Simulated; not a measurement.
# Pt2F8O4Y2, PBEsol: a self-consistent calculation at fixed positions

Program: an electronic-structure code (development build), plane waves with its own PAW datasets. The cell is a known structure type with other elements put in, at an estimated volume. It was generated, and needn't be a real material.

## Input

Lengths are in Å, energies in eV and positions fractional. Keys for the starting density, mixing and convergence are left out.

```yaml
crystal:
  lattice:
    - [4.953659, 0.0, 0.0]
    - [0.0, 4.953659, 0.0]
    - [0.0, 0.0, 9.305795]
  atoms:
    - { symbol: Pt, position: [0.0, 0.5, 0.77478] }
    - { symbol: Pt, position: [0.5, 0.0, 0.22522] }
    - { symbol: F, position: [0.2239, 0.2761, 0.2565] }
    - { symbol: F, position: [0.2761, 0.7761, 0.7435] }
    - { symbol: F, position: [0.7761, 0.7239, 0.2565] }
    - { symbol: F, position: [0.7239, 0.2239, 0.7435] }
    - { symbol: F, position: [0.1851, 0.3149, 0.5975] }
    - { symbol: F, position: [0.3149, 0.8149, 0.4025] }
    - { symbol: F, position: [0.8149, 0.6851, 0.5975] }
    - { symbol: F, position: [0.6851, 0.1851, 0.4025] }
    - { symbol: O, position: [0.1926, 0.3074, 0.896] }
    - { symbol: O, position: [0.3074, 0.8074, 0.104] }
    - { symbol: O, position: [0.8074, 0.6926, 0.896] }
    - { symbol: O, position: [0.6926, 0.1926, 0.104] }
    - { symbol: "Y", position: [0.0, 0.5, 0.4148] }
    - { symbol: "Y", position: [0.5, 0.0, 0.5852] }
kpoints:
  mp_grid: { grid: [4, 4, 2], shift: [0.5, 0.5, 0.5] }
magnetization:
  spin_polarized: false
scf:
  occupations: { method: fermi_dirac }
  lower_state_search: "off"
hamiltonian:
  pseudopotentials: { kind: paw }
  xc: pbesol
basis:
  ecutwfc: 420
```

## Result

- Free energy: -40997.4127 eV per cell, -2562.3383 eV per atom (its zero depends on the PAW datasets)
- Energy extrapolated to zero smearing: -40997.2091 eV per cell
- Valence electrons: 138
- k-points at the start of the run: 3
- Spin: not polarised

Electrons near each atom are the smooth valence density's integral over a sphere (radii in Å: Pt 1.40, F 0.96, O 0.95, Y 1.40). The spheres may overlap, only waves up to 11 Å⁻¹ are summed, and the values aren't ionic charges.

| Atom | Electrons |
|---|---|
| Pt 1 | 18.14 |
| Pt 2 | 18.14 |
| F 3 | 6.73 |
| F 4 | 6.73 |
| F 5 | 6.73 |
| F 6 | 6.73 |
| F 7 | 6.79 |
| F 8 | 6.79 |
| F 9 | 6.79 |
| F 10 | 6.79 |
| O 11 | 5.57 |
| O 12 | 5.57 |
| O 13 | 5.57 |
| O 14 | 5.57 |
| Y 15 | 9.12 |
| Y 16 | 9.12 |

Long-wave Fourier components of the smooth valence density, as its integral over the cell times exp(-iG·r), in electrons:

| h k l | d, Å | Re | Im |
|---|---|---|---|
| 0 0 1 | 9.306 | -16.0 | 0.00 |
| 0 0 2 | 4.653 | -30.5 | 0.00 |
| 0 1 1 | 4.373 | 0.00 | -25.7 |
| 0 1 -1 | 4.373 | 0.00 | 25.7 |
| 1 0 1 | 4.373 | 0.00 | 25.7 |
| 1 0 -1 | 4.373 | 0.00 | -25.7 |
| 1 1 0 | 3.503 | -42.8 | 0.00 |
| 1 -1 0 | 3.503 | -42.8 | 0.00 |
| 0 1 2 | 3.391 | 0.00 | -15.6 |
| 0 1 -2 | 3.391 | 0.00 | 15.6 |
| 1 0 2 | 3.391 | 0.00 | 15.6 |
| 1 0 -2 | 3.391 | 0.00 | -15.6 |
| 1 1 1 | 3.278 | 7.70 | 1.15 |
| 1 1 -1 | 3.278 | 7.70 | -1.15 |

This state isn't known to be the ground state.
